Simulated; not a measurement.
# Ba4O12Na2OsIr, r2SCAN +U: a self-consistent calculation at fixed positions

Program: an electronic-structure code (development build), plane waves with its own PAW datasets. The cell is a crystal's, with a point defect. It was generated, and needn't be a real material.

## Input

Lengths are in Å, energies in eV and positions fractional. Keys for the starting density, mixing and convergence are left out.

```yaml
crystal:
  lattice:
    - [-4.161967, 8.199765, 4.245454]
    - [4.196251, 0.104652, 4.070435]
    - [4.401736, 4.270183, -0.100833]
  atoms:
    - { symbol: Ba, position: [0.120961, 0.368791, 0.258397] }
    - { symbol: Ba, position: [0.614472, 0.858203, 0.247087] }
    - { symbol: Ba, position: [0.373487, 0.140164, 0.735021] }
    - { symbol: Ba, position: [0.871657, 0.636387, 0.734213] }
    - { symbol: O, position: [0.38316, 0.607934, 0.211053] }
    - { symbol: O, position: [0.877836, 0.092262, 0.239207] }
    - { symbol: O, position: [0.108565, 0.895889, 0.201242] }
    - { symbol: O, position: [0.617588, 0.395672, 0.188234] }
    - { symbol: O, position: [0.107711, 0.874788, 0.775525] }
    - { symbol: O, position: [0.600545, 0.392564, 0.774963] }
    - { symbol: O, position: [0.387801, 0.626989, 0.751107] }
    - { symbol: O, position: [0.898703, 0.117179, 0.759403] }
    - { symbol: O, position: [0.1171, 0.321085, 0.779418] }
    - { symbol: O, position: [0.614495, 0.840511, 0.792562] }
    - { symbol: O, position: [0.382118, 0.19693, 0.21108] }
    - { symbol: O, position: [0.897233, 0.669423, 0.245062] }
    - { symbol: Na, position: [0.24916, 0.773205, 0.492478] }
    - { symbol: Na, position: [0.73986, 0.248118, 0.510751] }
    - { symbol: Os, position: [0.003966, 0.005705, 0.990964] }
    - { symbol: Ir, position: [0.489554, 0.493254, 0.999605] }
kpoints:
  mp_grid: { grid: [2, 4, 4], shift: [0.5, 0.0, 0.0] }
magnetization:
  spin_polarized: false
scf:
  occupations: { method: fermi_dirac, width: 0.1032 }
  lower_state_search: "off"
hamiltonian:
  pseudopotentials: { kind: paw }
  xc: r2scan
  hubbard:
    projectors: all-electron-ortho-atomic
    sites:
      - { species: Ir, l: d, u_eff: 3.47 }
      - { species: Os, l: d, u_eff: 3.23 }
basis:
  ecutwfc: 500
```

## Result

- Free energy: -57005.0847 eV per cell, -2850.2542 eV per atom (its zero depends on the PAW datasets)
- Energy extrapolated to zero smearing: -57004.9120 eV per cell
- Valence electrons: 163
- k-points at the start of the run: 16
- Spin: not polarised

Electrons near each atom are the smooth valence density's integral over a sphere (radii in Å: Ba 1.40, O 0.95, Na 1.40, Os 1.40, Ir 1.40). The spheres may overlap, only waves up to 11 Å⁻¹ are summed, and the values aren't ionic charges.

| Atom | Electrons |
|---|---|
| Ba 1 | 7.33 |
| Ba 2 | 7.32 |
| Ba 3 | 7.33 |
| Ba 4 | 7.32 |
| O 5 | 5.75 |
| O 6 | 5.65 |
| O 7 | 5.84 |
| O 8 | 5.73 |
| O 9 | 5.70 |
| O 10 | 5.72 |
| O 11 | 5.71 |
| O 12 | 5.74 |
| O 13 | 5.79 |
| O 14 | 5.68 |
| O 15 | 5.90 |
| O 16 | 5.74 |
| Na 17 | 8.50 |
| Na 18 | 8.48 |
| Os 19 | 16.57 |
| Ir 20 | 17.83 |

Eigenvalues of the Hubbard occupation matrices (for one spin):

- Os 19 5d: 0.49 0.50 0.52 0.58 0.66
- Ir 20 5d: 0.51 0.52 0.63 0.71 0.90

Long-wave Fourier components of the smooth valence density, as its integral over the cell times exp(-iG·r), in electrons:

| h k l | d, Å | Re | Im |
|---|---|---|---|
| 1 0 0 | 9.665 | -1.42 | -2.15 |
| 0 1 1 | 5.148 | -0.99 | 0.50 |
| 1 0 1 | 5.120 | -3.21 | -1.54 |
| 0 0 1 | 5.014 | 20.3 | 1.53 |
| 0 1 0 | 4.952 | -0.40 | -0.38 |
| 1 1 1 | 4.859 | 22.0 | 2.18 |
| 2 0 0 | 4.832 | 21.5 | 0.11 |
| 1 -1 0 | 4.702 | 24.1 | -0.59 |
| 1 -1 -1 | 4.283 | 38.5 | 0.46 |
| 1 1 0 | 4.162 | 39.5 | 1.29 |
| 2 0 1 | 4.155 | 39.2 | -1.55 |
| 1 0 -1 | 3.990 | -2.38 | -1.37 |
| 2 1 1 | 3.824 | 3.91 | -2.52 |
| 2 -1 0 | 3.751 | -1.09 | -2.74 |

This state isn't known to be the ground state.
